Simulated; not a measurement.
# YSi2Pd2, r2SCAN: a self-consistent calculation at fixed positions

Program: an electronic-structure code (development build), plane waves with its own PAW datasets. The cell is a known structure type with other elements put in, at an estimated volume. It was generated, and needn't be a real material.

## Input

Lengths are in Å, energies in eV and positions fractional. Keys for the starting density, mixing and convergence are left out.

```yaml
crystal:
  lattice:
    - [0.0, 4.14516638, 0.0]
    - [4.14516638, 0.0, 0.0]
    - [2.07258369, 2.07258369, -4.88853889]
  atoms:
    - { symbol: "Y", position: [0.0, 0.0, 0.0] }
    - { symbol: Si, position: [0.375, 0.375, 0.25] }
    - { symbol: Si, position: [0.625, 0.625, 0.75] }
    - { symbol: Pd, position: [0.75, 0.25, 0.5] }
    - { symbol: Pd, position: [0.25, 0.75, 0.5] }
kpoints:
  mp_grid: { grid: [5, 5, 4], shift: [0.5, 0.5, 0.0] }
magnetization:
  spin_polarized: false
scf:
  occupations: { method: fermi_dirac }
  lower_state_search: "off"
hamiltonian:
  pseudopotentials: { kind: paw }
  xc: r2scan
basis:
  ecutwfc: 500
```

## Result

- Free energy: -19114.2078 eV per cell, -3822.8416 eV per atom (its zero depends on the PAW datasets)
- Energy extrapolated to zero smearing: -19114.1656 eV per cell
- Valence electrons: 55
- k-points at the start of the run: 33
- Spin: not polarised

Electrons near each atom are the smooth valence density's integral over a sphere (radii in Å: Y 1.40, Si 1.40, Pd 1.40). The spheres may overlap, only waves up to 11 Å⁻¹ are summed, and the values aren't ionic charges.

| Atom | Electrons |
|---|---|
| Y 1 | 8.79 |
| Si 2 | 3.78 |
| Si 3 | 3.78 |
| Pd 4 | 17.70 |
| Pd 5 | 17.70 |

Long-wave Fourier components of the smooth valence density, as its integral over the cell times exp(-iG·r), in electrons:

| h k l | d, Å | Re | Im |
|---|---|---|---|
| 0 0 1 | 4.888 | -22.3 | 0.00 |
| 0 1 0 | 3.816 | 4.01 | 0.00 |
| 0 1 1 | 3.816 | 4.01 | 0.00 |
| 1 0 0 | 3.816 | 4.01 | 0.00 |
| 1 0 1 | 3.816 | 4.01 | 0.00 |
| 1 1 1 | 2.931 | -15.9 | 0.00 |
| 1 -1 0 | 2.931 | -15.9 | 0.00 |
| 0 1 2 | 2.562 | 5.08 | 0.00 |
| 0 1 -1 | 2.562 | 5.07 | 0.00 |
| 1 0 2 | 2.562 | 5.08 | 0.00 |
| 1 0 -1 | 2.562 | 5.07 | 0.00 |
| 1 1 0 | 2.514 | 23.9 | 0.00 |
| 1 1 2 | 2.514 | 23.9 | 0.00 |
| 1 -1 1 | 2.514 | 23.9 | 0.00 |

This state isn't known to be the ground state.
